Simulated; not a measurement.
# RhTe2, PBE: a self-consistent calculation at fixed positions

Program: an electronic-structure code (development build), plane waves with its own PAW datasets. The cell is a known structure type with other elements put in, then strained and with its atoms displaced. It was generated, and needn't be a real material.

## Input

Lengths are in Å, energies in eV and positions fractional. Keys for the starting density, mixing and convergence are left out.

```yaml
crystal:
  lattice:
    - [3.450987, 2.174956, 0.02496]
    - [3.385714, -2.068479, 0.025658]
    - [-0.039057, 0.000751, -4.890605]
  atoms:
    - { symbol: Rh, position: [0.992388, 0.006969, 0.008432] }
    - { symbol: Te, position: [0.704221, 0.691263, 0.719668] }
    - { symbol: Te, position: [0.299314, 0.318292, 0.288146] }
kpoints:
  mp_grid: { grid: [5, 5, 4], shift: [0.0, 0.0, 0.5] }
magnetization:
  spin_polarized: false
scf:
  occupations: { method: fermi_dirac }
  lower_state_search: "off"
hamiltonian:
  pseudopotentials: { kind: paw }
  xc: pbe
basis:
  ecutwfc: 420
```

## Result

- Free energy: -20363.2953 eV per cell, -6787.7651 eV per atom (its zero depends on the PAW datasets)
- Energy extrapolated to zero smearing: -20363.2709 eV per cell
- Valence electrons: 49
- k-points at the start of the run: 50
- Spin: not polarised

Electrons near each atom are the smooth valence density's integral over a sphere (radii in Å: Rh 1.40, Te 1.40). The spheres may overlap, only waves up to 11 Å⁻¹ are summed, and the values aren't ionic charges.

| Atom | Electrons |
|---|---|
| Rh 1 | 16.36 |
| Te 2 | 14.11 |
| Te 3 | 14.11 |

Long-wave Fourier components of the smooth valence density, as its integral over the cell times exp(-iG·r), in electrons:

| h k l | d, Å | Re | Im |
|---|---|---|---|
| 0 0 1 | 4.890 | 8.70 | -0.61 |
| 1 0 0 | 3.655 | 5.95 | 0.66 |
| 0 1 0 | 3.555 | 3.86 | -0.28 |
| 1 1 0 | 3.417 | -3.99 | 0.70 |
| 1 0 -1 | 2.938 | 28.8 | 1.31 |
| 1 0 1 | 2.917 | -5.40 | 0.52 |
| 0 1 -1 | 2.887 | 28.1 | 0.00 |
| 0 1 1 | 2.864 | -4.39 | -0.19 |
| 1 1 -1 | 2.821 | 1.94 | 0.72 |
| 1 1 1 | 2.781 | 23.7 | -1.38 |
| 0 0 2 | 2.445 | -5.20 | -0.24 |
| 1 -1 0 | 2.121 | 20.2 | 0.91 |
| 1 0 -2 | 2.039 | 5.16 | 0.99 |
| 2 1 0 | 2.033 | 17.0 | -0.18 |

This state isn't known to be the ground state.
